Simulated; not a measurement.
# Na2Tl2, PBE: a self-consistent calculation at fixed positions

Program: an electronic-structure code (development build), plane waves with its own PAW datasets. The cell is a crystal's, with a point defect. It was generated, and needn't be a real material.

## Input

Lengths are in Å, energies in eV and positions fractional. Keys for the starting density, mixing and convergence are left out.

```yaml
crystal:
  lattice:
    - [0.001272, 3.7129, 3.719386]
    - [3.735586, -0.009445, 3.730103]
    - [3.737471, 3.725502, -0.011329]
  atoms:
    - { symbol: Na, position: [0.114006, 0.097231, 0.167681] }
    - { symbol: Tl, position: [0.940133, 0.856773, 0.852969] }
    - { symbol: Tl, position: [0.479636, 0.283911, 0.415386] }
    - { symbol: Na, position: [0.61686, 0.657557, 0.635764] }
kpoints:
  mp_grid: { grid: [4, 4, 4], shift: [0.5, 0.5, 0.0] }
magnetization:
  spin_polarized: false
scf:
  occupations: { method: fermi_dirac }
  lower_state_search: "off"
hamiltonian:
  pseudopotentials: { kind: paw }
  xc: pbe
basis:
  ecutwfc: 420
```

## Result

- Free energy: -25860.9402 eV per cell, -6465.2350 eV per atom (its zero depends on the PAW datasets)
- Energy extrapolated to zero smearing: -25860.9075 eV per cell
- Valence electrons: 44
- k-points at the start of the run: 32
- Spin: not polarised

Electrons near each atom are the smooth valence density's integral over a sphere (radii in Å: Na 1.40, Tl 1.40). The spheres may overlap, only waves up to 11 Å⁻¹ are summed, and the values aren't ionic charges.

| Atom | Electrons |
|---|---|
| Na 1 | 8.38 |
| Tl 2 | 11.29 |
| Tl 3 | 11.31 |
| Na 4 | 8.39 |

Long-wave Fourier components of the smooth valence density, as its integral over the cell times exp(-iG·r), in electrons:

| h k l | d, Å | Re | Im |
|---|---|---|---|
| 0 0 1 | 4.317 | -3.65 | 1.85 |
| 0 1 0 | 4.314 | 5.88 | 0.17 |
| 1 1 1 | 4.300 | -0.54 | -2.03 |
| 1 0 0 | 4.298 | -0.49 | 2.33 |
| 0 1 1 | 3.736 | -7.39 | 2.12 |
| 1 1 0 | 3.730 | 3.81 | 2.41 |
| 1 0 1 | 3.724 | 7.39 | -0.94 |
| 0 1 -1 | 2.643 | 21.8 | 6.03 |
| 1 0 -1 | 2.640 | 22.6 | -2.59 |
| 1 2 1 | 2.639 | -23.5 | 0.52 |
| 1 1 2 | 2.639 | -22.8 | 6.98 |
| 1 -1 0 | 2.636 | 19.3 | -7.57 |
| 2 1 1 | 2.628 | -20.5 | 8.83 |
| 0 1 2 | 2.254 | -0.84 | -1.19 |

This state isn't known to be the ground state.
